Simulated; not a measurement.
# Th4Te2N4, PBE: a self-consistent calculation at fixed positions

Program: an electronic-structure code (development build), plane waves with its own PAW datasets. The cell is strained, with displaced atoms. It was generated, and needn't be a real material.

## Input

Lengths are in Å, energies in eV and positions fractional. Keys for the starting density, mixing and convergence are left out.

```yaml
crystal:
  lattice:
    - [-0.008889, 8.087534, -0.006974]
    - [4.024504, -0.004444, 0.005518]
    - [2.001259, 2.025204, -6.392785]
  atoms:
    - { symbol: Th, position: [0.155358, 0.351082, 0.308156] }
    - { symbol: Th, position: [0.695413, 0.341022, 0.278519] }
    - { symbol: Th, position: [0.335591, 0.630238, 0.672889] }
    - { symbol: Th, position: [0.825953, 0.65428, 0.713031] }
    - { symbol: Te, position: [0.022431, 0.023386, 0.95119] }
    - { symbol: Te, position: [0.51192, 0.033464, 0.026975] }
    - { symbol: "N", position: [0.157587, 0.782979, 0.494809] }
    - { symbol: "N", position: [0.656409, 0.755294, 0.490951] }
    - { symbol: "N", position: [0.382489, 0.230085, 0.518249] }
    - { symbol: "N", position: [0.857976, 0.264225, 0.478657] }
kpoints:
  mp_grid: { grid: [3, 5, 3], shift: [0.5, 0.0, 0.5] }
magnetization:
  spin_polarized: false
scf:
  occupations: { method: fermi_dirac, width: 0.0146 }
  lower_state_search: "off"
hamiltonian:
  pseudopotentials: { kind: paw }
  xc: pbe
basis:
  ecutwfc: 420
```

## Result

- Free energy: -68445.2587 eV per cell, -6844.5259 eV per atom (its zero depends on the PAW datasets)
- Energy extrapolated to zero smearing: -68445.2587 eV per cell
- Valence electrons: 100
- k-points at the start of the run: 23
- Spin: not polarised

Electrons near each atom are the smooth valence density's integral over a sphere (radii in Å: Th 1.40, Te 1.40, N 1.02). The spheres may overlap, only waves up to 11 Å⁻¹ are summed, and the values aren't ionic charges.

| Atom | Electrons |
|---|---|
| Th 1 | 8.66 |
| Th 2 | 8.77 |
| Th 3 | 8.93 |
| Th 4 | 8.62 |
| Te 5 | 14.29 |
| Te 6 | 14.26 |
| N 7 | 5.00 |
| N 8 | 4.89 |
| N 9 | 4.95 |
| N 10 | 4.99 |

Long-wave Fourier components of the smooth valence density, as its integral over the cell times exp(-iG·r), in electrons:

| h k l | d, Å | Re | Im |
|---|---|---|---|
| 1 0 0 | 7.707 | 0.90 | 0.94 |
| 0 0 1 | 6.394 | -3.02 | 0.84 |
| 1 0 1 | 5.872 | 2.19 | 5.47 |
| 1 0 -1 | 4.320 | -2.00 | -2.58 |
| 2 0 1 | 3.857 | 11.5 | -3.69 |
| 2 0 0 | 3.854 | 5.73 | -3.53 |
| 0 1 0 | 3.842 | 9.74 | -4.64 |
| 0 1 1 | 3.836 | 7.86 | -3.35 |
| 1 -1 0 | 3.572 | -0.93 | -1.75 |
| 1 1 1 | 3.564 | -1.38 | 4.20 |
| 1 0 2 | 3.332 | -3.68 | 9.99 |
| 1 1 0 | 3.318 | 0.02 | -1.19 |
| 1 -1 -1 | 3.317 | -0.53 | -9.64 |
| 0 0 2 | 3.197 | 18.4 | 2.12 |

This state isn't known to be the ground state.
